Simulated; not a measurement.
# Br2FRb4, r2SCAN: a self-consistent calculation at fixed positions

Program: an electronic-structure code (development build), plane waves with its own PAW datasets. The cell is a known structure type with other elements put in, at an estimated volume. It was generated, and needn't be a real material.

## Input

Lengths are in Å, energies in eV and positions fractional. Keys for the starting density, mixing and convergence are left out.

```yaml
crystal:
  lattice:
    - [0.0, 5.522359, 0.0]
    - [5.522359, 0.0, 0.0]
    - [2.761179, 2.761179, -8.749145]
  atoms:
    - { symbol: Br, position: [0.35614, 0.35614, 0.28772] }
    - { symbol: Br, position: [0.64386, 0.64386, 0.71228] }
    - { symbol: F, position: [0.0, 0.0, 0.0] }
    - { symbol: Rb, position: [0.15489, 0.15489, 0.69022] }
    - { symbol: Rb, position: [0.84511, 0.84511, 0.30978] }
    - { symbol: Rb, position: [0.5, 0.0, 0.0] }
    - { symbol: Rb, position: [0.0, 0.5, 0.0] }
kpoints:
  mp_grid: { grid: [4, 4, 2], shift: [0.0, 0.0, 0.5] }
magnetization:
  spin_polarized: false
scf:
  occupations: { method: fermi_dirac }
  lower_state_search: "off"
hamiltonian:
  pseudopotentials: { kind: paw }
  xc: r2scan
basis:
  ecutwfc: 500
```

## Result

- Free energy: -19516.9641 eV per cell, -2788.1377 eV per atom (its zero depends on the PAW datasets)
- Energy extrapolated to zero smearing: -19516.9439 eV per cell
- Valence electrons: 57
- k-points at the start of the run: 10
- Spin: not polarised

Electrons near each atom are the smooth valence density's integral over a sphere (radii in Å: Br 1.40, F 0.96, Rb 1.40). The spheres may overlap, only waves up to 11 Å⁻¹ are summed, and the values aren't ionic charges.

| Atom | Electrons |
|---|---|
| Br 1 | 6.06 |
| Br 2 | 6.06 |
| F 3 | 6.73 |
| Rb 4 | 7.45 |
| Rb 5 | 7.45 |
| Rb 6 | 7.47 |
| Rb 7 | 7.47 |

Long-wave Fourier components of the smooth valence density, as its integral over the cell times exp(-iG·r), in electrons:

| h k l | d, Å | Re | Im |
|---|---|---|---|
| 0 0 1 | 8.749 | 13.9 | 0.00 |
| 0 1 0 | 5.266 | 7.38 | 0.00 |
| 1 0 0 | 5.266 | 7.38 | 0.00 |
| 1 0 1 | 5.266 | 7.38 | 0.00 |
| 0 1 1 | 5.266 | 7.38 | 0.00 |
| 0 0 2 | 4.375 | 1.16 | 0.00 |
| 0 1 2 | 4.010 | 3.41 | 0.00 |
| 0 1 -1 | 4.010 | 3.42 | 0.00 |
| 1 0 2 | 4.010 | 3.41 | 0.00 |
| 1 0 -1 | 4.010 | 3.42 | 0.00 |
| 1 -1 0 | 3.905 | 14.8 | 0.00 |
| 1 1 1 | 3.905 | 14.8 | 0.00 |
| 1 -1 1 | 3.566 | -9.42 | 0.00 |
| 1 -1 -1 | 3.566 | -9.42 | 0.00 |

This state isn't known to be the ground state.
